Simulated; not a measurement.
# Li3LaBi2, a composed functional: a self-consistent calculation at fixed positions

Program: an electronic-structure code (development build), plane waves with its own PAW datasets. The cell is strained, with displaced atoms. It was generated, and needn't be a real material.

## Input

Lengths are in Å, energies in eV and positions fractional. Keys for the starting density, mixing and convergence are left out.

```yaml
crystal:
  lattice:
    - [4.814098, 0.003188, -0.002066]
    - [-2.404288, 4.172945, -0.0019]
    - [-0.003315, -0.005434, 7.723974]
  atoms:
    - { symbol: Li, position: [0.339982, 0.707515, 0.625261] }
    - { symbol: Li, position: [0.629066, 0.29664, 0.360208] }
    - { symbol: Li, position: [0.985431, 0.998172, 0.474641] }
    - { symbol: La, position: [0.964719, 0.997365, 0.975026] }
    - { symbol: Bi, position: [0.353365, 0.649221, 0.247277] }
    - { symbol: Bi, position: [0.675341, 0.335684, 0.743402] }
kpoints:
  mp_grid: { grid: [3, 3, 1], shift: [0, 0, 0] }
magnetization:
  spin_polarized: false
scf:
  occupations: { method: fermi_dirac, width: 0.0124 }
hamiltonian:
  pseudopotentials: { kind: paw }
  xc: { preset: r2scan0, exx: 0.162 }
basis:
  ecutwfc: 500
```

## Result

The hybrid ran on the mesh above. Its free energy and density were then corrected to a 4×4×3 mesh, by adding the change that an r2SCAN run showed between the two meshes.

- Free energy: -31704.1898 eV per cell, -5284.0316 eV per atom (its zero depends on the PAW datasets)
- Valence electrons: 50
- k-points at the start of the run: 5
- Spin: not polarised

Electrons near each atom are the smooth valence density's integral over a sphere (radii in Å: Li 1.40, La 1.40, Bi 1.40). The spheres may overlap, only waves up to 11 Å⁻¹ are summed, and the values aren't ionic charges.

| Atom | Electrons |
|---|---|
| Li 1 | 2.64 |
| Li 2 | 2.64 |
| Li 3 | 2.42 |
| La 4 | 8.06 |
| Bi 5 | 13.02 |
| Bi 6 | 13.06 |

Long-wave Fourier components of the smooth valence density, as its integral over the cell times exp(-iG·r), in electrons:

| h k l | d, Å | Re | Im |
|---|---|---|---|
| 0 0 1 | 7.724 | 2.42 | 0.79 |
| 0 1 0 | 4.175 | -4.76 | -0.41 |
| 1 0 0 | 4.173 | -5.89 | 2.31 |
| 1 -1 0 | 4.168 | -3.19 | 2.36 |
| 0 0 2 | 3.862 | -13.2 | 1.18 |
| 0 1 -1 | 3.675 | -9.12 | -0.95 |
| 1 0 -1 | 3.674 | 19.0 | -1.53 |
| 0 1 1 | 3.670 | 17.2 | 1.73 |
| 1 0 1 | 3.669 | -9.25 | 3.04 |
| 1 -1 -1 | 3.668 | -9.96 | 3.59 |
| 1 -1 1 | 3.668 | 19.7 | -0.69 |
| 0 1 -2 | 2.837 | 10.2 | -1.32 |
| 1 0 -2 | 2.836 | 15.7 | -1.89 |
| 1 -1 -2 | 2.833 | 8.82 | -2.08 |

This state isn't known to be the ground state.
